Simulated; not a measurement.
# KCrF6Hf2, LDA with spin-orbit coupling: a self-consistent calculation at fixed positions

Program: an electronic-structure code (development build), plane waves with its own PAW datasets. The cell is a known structure type with other elements put in, at an estimated volume. It was generated, and needn't be a real material.

## Input

Lengths are in Å, energies in eV and positions fractional. Keys for the starting density, mixing and convergence are left out.

```yaml
crystal:
  lattice:
    - [0.0, 4.121141, 4.121141]
    - [4.121141, 0.0, 4.121141]
    - [4.121141, 4.121141, 0.0]
  atoms:
    - { symbol: K, position: [0.5, 0.5, 0.5] }
    - { symbol: Cr, position: [0.0, 0.0, 0.0] }
    - { symbol: F, position: [0.785, 0.215, 0.215] }
    - { symbol: F, position: [0.215, 0.785, 0.215] }
    - { symbol: F, position: [0.215, 0.785, 0.785] }
    - { symbol: F, position: [0.785, 0.215, 0.785] }
    - { symbol: F, position: [0.215, 0.215, 0.785] }
    - { symbol: F, position: [0.785, 0.785, 0.215] }
    - { symbol: Hf, position: [0.25, 0.25, 0.25] }
    - { symbol: Hf, position: [0.75, 0.75, 0.75] }
kpoints:
  mp_grid: { grid: [4, 4, 4], shift: [0.0, 0.0, 0.0] }
magnetization:
  noncollinear: true
  spin_orbit: true
scf:
  occupations: { method: gaussian, width: 0.0438 }
hamiltonian:
  pseudopotentials: { kind: paw_fr }
  xc: lda
basis:
  ecutwfc: 420
```

## Result

- Free energy: -40566.1567 eV per cell, -4056.6157 eV per atom (its zero depends on the PAW datasets)
- Energy extrapolated to zero smearing: -40566.1489 eV per cell
- Valence electrons: 117
- k-points at the start of the run: 8
- Spin: spinor wavefunctions, with every site's spin moment under 0.01 μB

Electrons near each atom are the smooth valence density's integral over a sphere (radii in Å: K 1.40, Cr 1.40, F 0.96, Hf 1.40). The spheres may overlap, only waves up to 11 Å⁻¹ are summed, and the values aren't ionic charges.

| Atom | Electrons |
|---|---|
| K 1 | 8.13 |
| Cr 2 | 16.57 |
| F 3 | 6.73 |
| F 4 | 6.73 |
| F 5 | 6.73 |
| F 6 | 6.73 |
| F 7 | 6.73 |
| F 8 | 6.73 |
| Hf 9 | 23.58 |
| Hf 10 | 23.58 |

Long-wave Fourier components of the smooth valence density, as its integral over the cell times exp(-iG·r), in electrons:

| h k l | d, Å | Re | Im |
|---|---|---|---|
| 0 0 1 | 4.759 | 13.0 | 0.00 |
| 0 1 0 | 4.759 | 13.0 | 0.00 |
| 1 0 0 | 4.759 | 13.0 | 0.00 |
| 1 1 1 | 4.759 | 13.0 | 0.00 |
| 0 1 1 | 4.121 | -9.97 | 0.00 |
| 1 0 1 | 4.121 | -9.97 | 0.00 |
| 1 1 0 | 4.121 | -9.97 | 0.00 |
| 0 1 -1 | 2.914 | 39.3 | 0.00 |
| 1 0 -1 | 2.914 | 39.3 | 0.00 |
| 1 1 2 | 2.914 | 39.3 | 0.00 |
| 1 2 1 | 2.914 | 39.3 | 0.00 |
| 1 -1 0 | 2.914 | 39.3 | 0.00 |
| 2 1 1 | 2.914 | 39.3 | 0.00 |
| 0 1 2 | 2.485 | 2.35 | 0.00 |

A later search on this cell and these settings reached a lower state, so the state above isn't the ground state.
